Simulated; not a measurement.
# Ga2Os2Ho, PBE +U: a self-consistent calculation at fixed positions

Program: an electronic-structure code (development build), plane waves with its own PAW datasets. The cell is a known structure type with other elements put in, at an estimated volume. It was generated, and needn't be a real material.

## Input

Lengths are in Å, energies in eV and positions fractional. Keys for the starting density, mixing and convergence are left out.

```yaml
crystal:
  lattice:
    - [0.0, 4.167317, 0.0]
    - [4.167317, 0.0, 0.0]
    - [2.083659, 2.083659, -4.883422]
  atoms:
    - { symbol: Ga, position: [0.381, 0.381, 0.238] }
    - { symbol: Ga, position: [0.619, 0.619, 0.762] }
    - { symbol: Os, position: [0.75, 0.25, 0.5] }
    - { symbol: Os, position: [0.25, 0.75, 0.5] }
    - { symbol: Ho, position: [0.0, 0.0, 0.0] }
kpoints:
  mp_grid: { grid: [5, 5, 4], shift: [0.0, 0.0, 0.5] }
magnetization:
  spin_polarized: false
scf:
  occupations: { method: fermi_dirac }
hamiltonian:
  pseudopotentials: { kind: paw }
  xc: pbe
  hubbard:
    projectors: atomic
    sites:
      - { species: Ho, l: f, u_eff: 5.52 }
      - { species: Os, l: d, u_eff: 2.01 }
basis:
  ecutwfc: 420
```

## Result

- Free energy: -41646.8975 eV per cell, -8329.3795 eV per atom (its zero depends on the PAW datasets)
- Energy extrapolated to zero smearing: -41646.7986 eV per cell
- Valence electrons: 79
- k-points at the start of the run: 50 (the crystal's symmetry wasn't imposed)
- Spin: not polarised

Electrons near each atom are the smooth valence density's integral over a sphere (radii in Å: Ga 1.40, Os 1.40, Ho 1.40). The spheres may overlap, only waves up to 11 Å⁻¹ are summed, and the values aren't ionic charges.

| Atom | Electrons |
|---|---|
| Ga 1 | 12.86 |
| Ga 2 | 12.86 |
| Os 3 | 15.10 |
| Os 4 | 15.10 |
| Ho 5 | 18.88 |

Eigenvalues of the Hubbard occupation matrices (for one spin):

- Os 3 5d: 0.79 0.80 0.83 0.83 0.86
- Os 4 5d: 0.79 0.80 0.83 0.83 0.86
- Ho 5 4f: 0.01 0.21 1.00 1.00 1.00 1.00 1.00

Long-wave Fourier components of the smooth valence density, as its integral over the cell times exp(-iG·r), in electrons:

| h k l | d, Å | Re | Im |
|---|---|---|---|
| 0 0 1 | 4.883 | -6.79 | 0.00 |
| 0 1 1 | 3.833 | 0.58 | 0.00 |
| 1 0 1 | 3.833 | 0.58 | 0.00 |
| 0 1 0 | 3.833 | 0.58 | 0.00 |
| 1 0 0 | 3.833 | 0.58 | 0.00 |
| 1 -1 0 | 2.947 | 13.5 | 0.00 |
| 1 1 1 | 2.947 | 13.5 | 0.00 |
| 0 1 2 | 2.566 | 22.3 | 0.00 |
| 1 0 2 | 2.566 | 22.3 | 0.00 |
| 0 1 -1 | 2.566 | 22.3 | 0.00 |
| 1 0 -1 | 2.566 | 22.3 | 0.00 |
| 1 1 2 | 2.523 | 27.9 | 0.00 |
| 1 -1 1 | 2.523 | 27.9 | 0.00 |
| 1 -1 -1 | 2.523 | 27.9 | 0.00 |

This state isn't known to be the ground state.
